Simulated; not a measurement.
# InCaNi4O8, PBE +U: a self-consistent calculation at fixed positions

Program: an electronic-structure code (development build), plane waves with its own PAW datasets. The cell is a known structure type with other elements put in, at an estimated volume. It was generated, and needn't be a real material.

## Input

Lengths are in Å, energies in eV and positions fractional. Keys for the starting density, mixing and convergence are left out.

```yaml
crystal:
  lattice:
    - [5.22852788, 0.0, 0.0]
    - [-2.61426344, 4.52803891, 0.0]
    - [0.0, 0.0, 7.44874209]
  atoms:
    - { symbol: In, position: [0.0, 0.0, 0.0], spin: 0.0 }
    - { symbol: Ca, position: [0.0, 0.0, 0.5], spin: 0.0 }
    - { symbol: Ni, position: [0.3333, 0.6667, 0.2364], spin: 2.0 }
    - { symbol: Ni, position: [0.3333, 0.6667, 0.7636], spin: 2.0 }
    - { symbol: Ni, position: [0.6667, 0.3333, 0.7636], spin: 2.0 }
    - { symbol: Ni, position: [0.6667, 0.3333, 0.2364], spin: 2.0 }
    - { symbol: O, position: [0.3333, 0.6667, 0.0], spin: 0.0 }
    - { symbol: O, position: [0.6667, 0.3333, 0.0], spin: 0.0 }
    - { symbol: O, position: [0.3297, 0.0, 0.3092], spin: 0.0 }
    - { symbol: O, position: [0.0, 0.3297, 0.3092], spin: 0.0 }
    - { symbol: O, position: [0.6703, 0.6703, 0.3092], spin: 0.0 }
    - { symbol: O, position: [0.0, 0.6703, 0.6908], spin: 0.0 }
    - { symbol: O, position: [0.6703, 0.0, 0.6908], spin: 0.0 }
    - { symbol: O, position: [0.3297, 0.3297, 0.6908], spin: 0.0 }
kpoints:
  mp_grid: { grid: [4, 4, 3], shift: [0.0, 0.0, 0.0] }
magnetization:
  spin_polarized: true
scf:
  occupations: { method: fermi_dirac }
hamiltonian:
  pseudopotentials: { kind: paw }
  xc: pbe
  hubbard:
    projectors: all-electron-ortho-atomic
    sites: [{ species: Ni, l: d, u_eff: 2.15 }]
basis:
  ecutwfc: 420
```

## Result

- Free energy: -35301.7952 eV per cell, -2521.5568 eV per atom (its zero depends on the PAW datasets)
- Energy extrapolated to zero smearing: -35301.7476 eV per cell
- Valence electrons: 143
- k-points at the start of the run: 26 (the crystal's symmetry wasn't imposed)
- Spin: collinear
- Total spin moment of the cell: about 0.0 μB

Electrons near each atom are the smooth valence density's integral over a sphere (radii in Å: In 1.40, Ca 1.40, Ni 1.38, O 0.95). The spheres may overlap, only waves up to 11 Å⁻¹ are summed, and the values aren't ionic charges. The spin moments are the program's own, from other spheres that don't overlap.

| Atom | Electrons | Spin moment, μB |
|---|---|---|
| In 1 | 11.08 | 0.00 |
| Ca 2 | 8.85 | 0.00 |
| Ni 3 | 18.70 | 1.51 |
| Ni 4 | 18.70 | -1.51 |
| Ni 5 | 18.70 | 1.51 |
| Ni 6 | 18.70 | -1.51 |
| O 7 | 5.67 | 0.00 |
| O 8 | 5.67 | 0.00 |
| O 9 | 5.67 | 0.00 |
| O 10 | 5.67 | 0.00 |
| O 11 | 5.66 | 0.00 |
| O 12 | 5.67 | 0.00 |
| O 13 | 5.67 | 0.00 |
| O 14 | 5.66 | 0.00 |

Long-wave Fourier components of the smooth valence density, as its integral over the cell times exp(-iG·r), in electrons:

| h k l | d, Å | Re | Im |
|---|---|---|---|
| 0 0 1 | 7.449 | 7.46 | 0.00 |
| 0 1 0 | 4.528 | -18.6 | 0.00 |
| 1 0 0 | 4.528 | -18.6 | 0.00 |
| 1 -1 0 | 4.528 | -18.6 | 0.00 |
| 0 1 1 | 3.869 | -5.55 | 0.00 |
| 0 1 -1 | 3.869 | -5.55 | 0.00 |
| 1 0 1 | 3.869 | -5.55 | 0.00 |
| 1 0 -1 | 3.869 | -5.55 | 0.00 |
| 1 -1 1 | 3.869 | -5.56 | 0.00 |
| 1 -1 -1 | 3.869 | -5.56 | 0.00 |
| 0 0 2 | 3.724 | -54.1 | 0.00 |
| 0 1 2 | 2.876 | 33.9 | 0.00 |
| 0 1 -2 | 2.876 | 33.9 | 0.00 |
| 1 0 2 | 2.876 | 33.9 | 0.00 |

This state isn't known to be the ground state.
